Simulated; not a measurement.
# Ge2Ni2Nd, PBE: a self-consistent calculation at fixed positions

Program: an electronic-structure code (development build), plane waves with its own PAW datasets. The cell is a known structure type with other elements put in, at an estimated volume. It was generated, and needn't be a real material.

## Input

Lengths are in Å, energies in eV and positions fractional. Keys for the starting density, mixing and convergence are left out.

```yaml
crystal:
  lattice:
    - [0.0, 4.15329274, 0.0]
    - [4.15329274, 0.0, 0.0]
    - [2.07664688, 2.07664688, -4.94272079]
  atoms:
    - { symbol: Ge, position: [0.369, 0.369, 0.262] }
    - { symbol: Ge, position: [0.631, 0.631, 0.738] }
    - { symbol: Ni, position: [0.25, 0.75, 0.5], spin: 2, spin_axis: [0.36119, 0.36119, -0.8597] }
    - { symbol: Ni, position: [0.75, 0.25, 0.5], spin: -2, spin_axis: [0.36119, 0.36119, -0.8597] }
    - { symbol: Nd, position: [0.0, 0.0, 0.0], spin: 3, spin_axis: [0.36119, 0.36119, -0.8597] }
kpoints:
  mp_grid: { grid: [5, 5, 4], shift: [0.5, 0.5, 0.5] }
magnetization:
  noncollinear: true
  spin_orbit: false
scf:
  occupations: { method: fermi_dirac }
hamiltonian:
  pseudopotentials: { kind: paw }
  xc: pbe
basis:
  ecutwfc: 420
```

## Result

- Free energy: -27603.7236 eV per cell, -5520.7447 eV per atom (its zero depends on the PAW datasets)
- Energy extrapolated to zero smearing: -27603.6233 eV per cell
- Valence electrons: 78
- k-points at the start of the run: 30
- Spin: spinor wavefunctions
- Total spin moment of the cell: about (1.2, 1.2, -3.0) μB

Electrons near each atom are the smooth valence density's integral over a sphere (radii in Å: Ge 1.40, Ni 1.38, Nd 1.40). The spheres may overlap, only waves up to 11 Å⁻¹ are summed, and the values aren't ionic charges. The spin moments are the program's own, under a smooth weight round each atom that overlaps its neighbours', so an atom can show some of a neighbour's spin and they needn't add up to the total.

| Atom | Electrons | Spin moment (x, y, z), μB |
|---|---|---|
| Ge 1 | 13.34 | 0.00, 0.00, 0.00 |
| Ge 2 | 13.34 | 0.00, 0.00, 0.00 |
| Ni 3 | 17.89 | 0.01, 0.01, -0.03 |
| Ni 4 | 17.89 | 0.01, 0.01, -0.03 |
| Nd 5 | 11.55 | 1.09, 1.09, -2.58 |

Long-wave Fourier components of the smooth valence density, as its integral over the cell times exp(-iG·r), in electrons:

| h k l | d, Å | Re | Im |
|---|---|---|---|
| 0 0 1 | 4.943 | -23.8 | 0.00 |
| 0 1 1 | 3.829 | -6.37 | 0.00 |
| 1 0 1 | 3.829 | -6.37 | 0.00 |
| 0 1 0 | 3.829 | -6.37 | 0.00 |
| 1 0 0 | 3.829 | -6.37 | 0.00 |
| 1 1 1 | 2.937 | -1.55 | 0.00 |
| 1 -1 0 | 2.937 | -1.55 | 0.00 |
| 0 1 2 | 2.581 | 19.1 | 0.00 |
| 0 1 -1 | 2.581 | 19.1 | 0.00 |
| 1 0 2 | 2.581 | 19.1 | 0.00 |
| 1 0 -1 | 2.581 | 19.1 | 0.00 |
| 1 1 0 | 2.525 | 28.6 | 0.00 |
| 1 1 2 | 2.525 | 28.6 | 0.00 |
| 1 -1 1 | 2.525 | 28.6 | 0.00 |

This state isn't known to be the ground state. An open f shell has many self-consistent states, and a run often ends in a higher one.
